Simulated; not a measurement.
# Cd2Hg2O4, r2SCAN: a self-consistent calculation at fixed positions

Program: an electronic-structure code (development build), plane waves with its own PAW datasets. The cell is a known structure type with other elements put in, at an estimated volume, with no exact symmetry. It was generated, and needn't be a real material.

## Input

Lengths are in Å, energies in eV and positions fractional. Keys for the starting density, mixing and convergence are left out.

```yaml
crystal:
  lattice:
    - [2.86790503, 5.01091883, 0.0162096]
    - [2.8924219, -1.68435221, 0.01134533]
    - [0.10084054, -0.00459729, -5.87516776]
  atoms:
    - { symbol: Cd, position: [0.026879, 0.01955, 0.977162] }
    - { symbol: Cd, position: [0.489731, 0.521938, 0.026229] }
    - { symbol: Hg, position: [0.216301, 0.780045, 0.493721] }
    - { symbol: Hg, position: [0.714447, 0.217766, 0.535154] }
    - { symbol: O, position: [0.203016, 0.412483, 0.2133] }
    - { symbol: O, position: [0.657196, 0.035875, 0.219558] }
    - { symbol: O, position: [0.39907, 0.036391, 0.831408] }
    - { symbol: O, position: [0.818272, 0.570724, 0.845399] }
kpoints:
  mp_grid: { grid: [3, 5, 3], shift: [0.5, 0.0, 0.5] }
magnetization:
  spin_polarized: false
scf:
  occupations: { method: fermi_dirac }
  lower_state_search: "off"
hamiltonian:
  pseudopotentials: { kind: paw }
  xc: r2scan
basis:
  ecutwfc: 500
```

## Result

- Free energy: -46460.2364 eV per cell, -5807.5295 eV per atom (its zero depends on the PAW datasets)
- Energy extrapolated to zero smearing: -46460.2201 eV per cell
- Valence electrons: 104
- k-points at the start of the run: 23
- Spin: not polarised

Electrons near each atom are the smooth valence density's integral over a sphere (radii in Å: Cd 1.40, Hg 1.40, O 0.95). The spheres may overlap, only waves up to 11 Å⁻¹ are summed, and the values aren't ionic charges.

| Atom | Electrons |
|---|---|
| Cd 1 | 18.80 |
| Cd 2 | 19.22 |
| Hg 3 | 18.52 |
| Hg 4 | 18.64 |
| O 5 | 5.69 |
| O 6 | 5.64 |
| O 7 | 5.63 |
| O 8 | 5.64 |

Long-wave Fourier components of the smooth valence density, as its integral over the cell times exp(-iG·r), in electrons:

| h k l | d, Å | Re | Im |
|---|---|---|---|
| 0 0 1 | 5.875 | 9.00 | 1.28 |
| 1 0 0 | 5.773 | -4.08 | -2.99 |
| 1 0 1 | 4.129 | -6.51 | 1.04 |
| 1 0 -1 | 4.107 | 4.28 | -5.84 |
| 0 1 0 | 3.347 | 6.16 | -2.32 |
| 0 0 2 | 2.938 | 36.5 | -0.57 |
| 0 1 1 | 2.923 | -5.19 | 4.14 |
| 1 -1 0 | 2.905 | -2.07 | -3.40 |
| 0 1 -1 | 2.893 | -4.46 | -4.61 |
| 2 0 0 | 2.887 | -3.39 | -11.7 |
| 1 1 0 | 2.886 | 36.5 | 2.94 |
| 1 0 2 | 2.624 | 6.21 | 4.18 |
| 1 0 -2 | 2.613 | -1.67 | -11.2 |
| 1 -1 -1 | 2.612 | 30.2 | 6.62 |

This state isn't known to be the ground state.
